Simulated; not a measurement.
# Pt4Si4, r2SCAN: a self-consistent calculation at fixed positions

Program: an electronic-structure code (development build), plane waves with its own PAW datasets. The cell is a known structure type with other elements put in, at an estimated volume. It was generated, and needn't be a real material.

## Input

Lengths are in Å, energies in eV and positions fractional. Keys for the starting density, mixing and convergence are left out.

```yaml
crystal:
  lattice:
    - [6.287296, 0.0, 0.0]
    - [0.0, 5.739861, 0.0]
    - [0.0, 0.0, 3.46606]
  atoms:
    - { symbol: Pt, position: [0.19, 0.007, 0.25] }
    - { symbol: Pt, position: [0.81, 0.993, 0.75] }
    - { symbol: Pt, position: [0.69, 0.493, 0.75] }
    - { symbol: Pt, position: [0.31, 0.507, 0.25] }
    - { symbol: Si, position: [0.57, 0.19, 0.25] }
    - { symbol: Si, position: [0.43, 0.81, 0.75] }
    - { symbol: Si, position: [0.07, 0.31, 0.75] }
    - { symbol: Si, position: [0.93, 0.69, 0.25] }
kpoints:
  mp_grid: { grid: [3, 3, 5], shift: [0.5, 0.0, 0.5] }
magnetization:
  spin_polarized: false
scf:
  occupations: { method: fermi_dirac }
  lower_state_search: "off"
hamiltonian:
  pseudopotentials: { kind: paw }
  xc: r2scan
basis:
  ecutwfc: 500
```

## Result

- Free energy: -52708.3975 eV per cell, -6588.5497 eV per atom (its zero depends on the PAW datasets)
- Energy extrapolated to zero smearing: -52708.3487 eV per cell
- Valence electrons: 88
- k-points at the start of the run: 12
- Spin: not polarised

Electrons near each atom are the smooth valence density's integral over a sphere (radii in Å: Pt 1.40, Si 1.40). The spheres may overlap, only waves up to 11 Å⁻¹ are summed, and the values aren't ionic charges.

| Atom | Electrons |
|---|---|
| Pt 1 | 17.22 |
| Pt 2 | 17.22 |
| Pt 3 | 17.22 |
| Pt 4 | 17.22 |
| Si 5 | 3.54 |
| Si 6 | 3.54 |
| Si 7 | 3.54 |
| Si 8 | 3.54 |

Long-wave Fourier components of the smooth valence density, as its integral over the cell times exp(-iG·r), in electrons:

| h k l | d, Å | Re | Im |
|---|---|---|---|
| 1 1 0 | 4.239 | 17.6 | 0.00 |
| 1 -1 0 | 4.239 | 17.6 | 0.00 |
| 2 0 0 | 3.144 | -30.2 | 0.00 |
| 1 0 1 | 3.035 | -39.0 | 0.00 |
| 1 0 -1 | 3.035 | 39.0 | 0.00 |
| 0 2 0 | 2.870 | 39.0 | 0.00 |
| 2 1 0 | 2.757 | -3.35 | 0.00 |
| 2 -1 0 | 2.757 | 3.35 | 0.00 |
| 1 1 1 | 2.683 | 1.67 | 0.00 |
| 1 1 -1 | 2.683 | -1.67 | 0.00 |
| 1 -1 1 | 2.683 | -1.67 | 0.00 |
| 1 -1 -1 | 2.683 | 1.67 | 0.00 |
| 1 2 0 | 2.611 | -2.35 | 0.00 |
| 1 -2 0 | 2.611 | 2.35 | 0.00 |

This state isn't known to be the ground state.
